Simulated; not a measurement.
# FeB2, HSE06: a self-consistent calculation at fixed positions

Program: an electronic-structure code (development build), plane waves with its own PAW datasets. The cell is a known structure type with other elements put in, then strained and with its atoms displaced. It was generated, and needn't be a real material.

## Input

Lengths are in Å, energies in eV and positions fractional. Keys for the starting density, mixing and convergence are left out.

```yaml
crystal:
  lattice:
    - [1.469708, 2.565469, 0.012704]
    - [-1.457709, 2.558541, -0.013572]
    - [0.029285, -0.000559, 3.29715]
  atoms:
    - { symbol: Fe, position: [0.982905, 0.997543, 0.015818] }
    - { symbol: B, position: [0.272919, 0.405468, 0.497926] }
    - { symbol: B, position: [0.664183, 0.650675, 0.504051] }
kpoints:
  mp_grid: { grid: [4, 4, 3], shift: [0, 0, 0] }
magnetization:
  spin_polarized: false
scf:
  occupations: { method: fermi_dirac }
hamiltonian:
  pseudopotentials: { kind: paw }
  xc: hse06
basis:
  ecutwfc: 420
```

## Result

The hybrid ran on the mesh above. Its free energy and density were then corrected to a 7×7×6 mesh, by adding the change that a PBE run showed between the two meshes.

- Free energy: -4789.1829 eV per cell, -1596.3943 eV per atom (its zero depends on the PAW datasets)
- Valence electrons: 22
- k-points at the start of the run: 26
- Spin: not polarised

Electrons near each atom are the smooth valence density's integral over a sphere (radii in Å: Fe 1.40, B 1.15). The spheres may overlap, only waves up to 11 Å⁻¹ are summed, and the values aren't ionic charges.

| Atom | Electrons |
|---|---|
| Fe 1 | 15.93 |
| B 2 | 3.47 |
| B 3 | 3.45 |

Long-wave Fourier components of the smooth valence density, as its integral over the cell times exp(-iG·r), in electrons:

| h k l | d, Å | Re | Im |
|---|---|---|---|
| 0 0 1 | 3.297 | 8.79 | -1.19 |
| 1 1 0 | 2.562 | 9.40 | 1.27 |
| 1 0 0 | 2.547 | 9.61 | 0.96 |
| 0 1 0 | 2.536 | 8.72 | 0.46 |
| 1 0 1 | 2.031 | 8.80 | 0.12 |
| 0 1 -1 | 2.026 | 9.30 | 0.83 |
| 1 1 -1 | 2.023 | 8.69 | 1.89 |
| 1 1 1 | 2.023 | 8.93 | 0.20 |
| 1 0 -1 | 2.001 | 8.50 | 1.79 |
| 0 1 1 | 1.995 | 9.12 | -0.85 |
| 0 0 2 | 1.648 | 7.16 | -1.35 |
| 2 1 0 | 1.478 | 5.53 | 1.30 |
| 1 2 0 | 1.472 | 5.79 | 0.78 |
| 1 -1 0 | 1.464 | 5.68 | 0.53 |

This state isn't known to be the ground state.
